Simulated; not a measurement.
# NW, r2SCAN: a self-consistent calculation at fixed positions

Program: an electronic-structure code (development build), plane waves with its own PAW datasets. The cell is strained, with displaced atoms. It was generated, and needn't be a real material.

## Input

Lengths are in Å, energies in eV and positions fractional. Keys for the starting density, mixing and convergence are left out.

```yaml
crystal:
  lattice:
    - [1.480226, 2.511574, 0.0119]
    - [-1.49321, 2.51907, -0.008507]
    - [0.019984, 0.001918, 2.958147]
  atoms:
    - { symbol: "N", position: [0.968532, 0.012733, 0.021495] }
    - { symbol: W, position: [0.328991, 0.341424, 0.50183] }
kpoints:
  mp_grid: { grid: [7, 7, 6], shift: [0.0, 0.0, 0.5] }
magnetization:
  spin_polarized: false
scf:
  occupations: { method: fermi_dirac }
  lower_state_search: "off"
hamiltonian:
  pseudopotentials: { kind: paw }
  xc: r2scan
basis:
  ecutwfc: 500
```

## Result

- Free energy: -10782.2332 eV per cell, -5391.1166 eV per atom (its zero depends on the PAW datasets)
- Energy extrapolated to zero smearing: -10782.2120 eV per cell
- Valence electrons: 19
- k-points at the start of the run: 147
- Spin: not polarised

Electrons near each atom are the smooth valence density's integral over a sphere (radii in Å: N 1.02, W 1.40). The spheres may overlap, only waves up to 11 Å⁻¹ are summed, and the values aren't ionic charges.

| Atom | Electrons |
|---|---|
| N 1 | 4.98 |
| W 2 | 12.62 |

Long-wave Fourier components of the smooth valence density, as the integral over the cell of the density times exp(-iG·r), in electrons:

| h k l | d, Å | Re | Im |
|---|---|---|---|
| 0 0 1 | 2.958 | -4.00 | -0.38 |
| 0 1 0 | 2.565 | -0.36 | -5.19 |
| 1 0 0 | 2.554 | -0.02 | -4.59 |
| 1 1 0 | 2.515 | 0.03 | 5.35 |
| 0 1 -1 | 1.949 | 3.97 | 3.22 |
| 1 0 1 | 1.945 | 3.78 | 3.34 |
| 0 1 1 | 1.927 | 3.90 | 2.58 |
| 1 0 -1 | 1.921 | 3.51 | 3.79 |
| 1 1 1 | 1.917 | 3.61 | -3.16 |
| 1 1 -1 | 1.915 | 3.60 | -2.60 |
| 1 -1 0 | 1.487 | 2.70 | 0.42 |
| 0 0 2 | 1.479 | 2.85 | -0.33 |
| 1 2 0 | 1.464 | 2.63 | -0.09 |
| 2 1 0 | 1.457 | 2.52 | 0.30 |

This state isn't known to be the ground state.
